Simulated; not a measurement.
# Ca2O4H4, r2SCAN: a self-consistent calculation at fixed positions

Program: an electronic-structure code (development build), plane waves with its own PAW datasets. The cell is strained, with displaced atoms. It was generated, and needn't be a real material.

## Input

Lengths are in Å, energies in eV and positions fractional. Keys for the starting density, mixing and convergence are left out.

```yaml
crystal:
  lattice:
    - [0.001415, 6.284823, -0.025854]
    - [-3.650467, -0.000823, -0.002516]
    - [0.003437, -0.020394, 4.963349]
  atoms:
    - { symbol: Ca, position: [0.998779, 0.994717, 0.996186] }
    - { symbol: Ca, position: [0.498177, 0.500622, 0.996833] }
    - { symbol: O, position: [0.333941, 0.999681, 0.74453] }
    - { symbol: O, position: [0.835349, 0.500633, 0.746855] }
    - { symbol: O, position: [0.164213, 0.502559, 0.254318] }
    - { symbol: O, position: [0.66595, 0.999686, 0.251592] }
    - { symbol: H, position: [0.335303, 0.001415, 0.550561] }
    - { symbol: H, position: [0.834652, 0.497283, 0.54484] }
    - { symbol: H, position: [0.168386, 0.504569, 0.448727] }
    - { symbol: H, position: [0.670953, 0.002536, 0.452129] }
kpoints:
  mp_grid: { grid: [3, 5, 4], shift: [0.5, 0.0, 0.5] }
magnetization:
  spin_polarized: false
scf:
  occupations: { method: fermi_dirac, width: 0.11 }
  lower_state_search: "off"
hamiltonian:
  pseudopotentials: { kind: paw }
  xc: r2scan
basis:
  ecutwfc: 500
```

## Result

- Free energy: -5990.8777 eV per cell, -599.0878 eV per atom (its zero depends on the PAW datasets)
- Energy extrapolated to zero smearing: -5990.8777 eV per cell
- Valence electrons: 48
- k-points at the start of the run: 30
- Spin: not polarised

Electrons near each atom are the smooth valence density's integral over a sphere (radii in Å: Ca 1.40, O 0.95, H 0.66). The spheres may overlap, only waves up to 11 Å⁻¹ are summed, and the values aren't ionic charges.

| Atom | Electrons |
|---|---|
| Ca 1 | 8.44 |
| Ca 2 | 8.43 |
| O 3 | 5.86 |
| O 4 | 5.82 |
| O 5 | 5.85 |
| O 6 | 5.82 |
| H 7 | 1.06 |
| H 8 | 0.96 |
| H 9 | 1.06 |
| H 10 | 0.98 |

Long-wave Fourier components of the smooth valence density, as the integral over the cell of the density times exp(-iG·r), in electrons:

| h k l | d, Å | Re | Im |
|---|---|---|---|
| 1 0 0 | 6.285 | 0.11 | -0.02 |
| 0 0 1 | 4.963 | 12.0 | 0.31 |
| 1 0 -1 | 3.911 | -0.08 | 0.11 |
| 1 0 1 | 3.880 | 0.05 | 0.10 |
| 0 1 0 | 3.651 | 0.00 | 0.36 |
| 1 -1 0 | 3.157 | 0.99 | -0.10 |
| 1 1 0 | 3.156 | 1.13 | 0.34 |
| 2 0 0 | 3.142 | 1.49 | 0.24 |
| 0 1 -1 | 2.943 | -0.05 | 0.15 |
| 0 1 1 | 2.939 | 0.07 | 0.27 |
| 1 1 -1 | 2.670 | -3.83 | 0.13 |
| 1 -1 -1 | 2.667 | -3.73 | -0.29 |
| 2 0 -1 | 2.665 | 26.5 | -0.11 |
| 1 -1 1 | 2.660 | 26.2 | 0.30 |

This state isn't known to be the ground state.
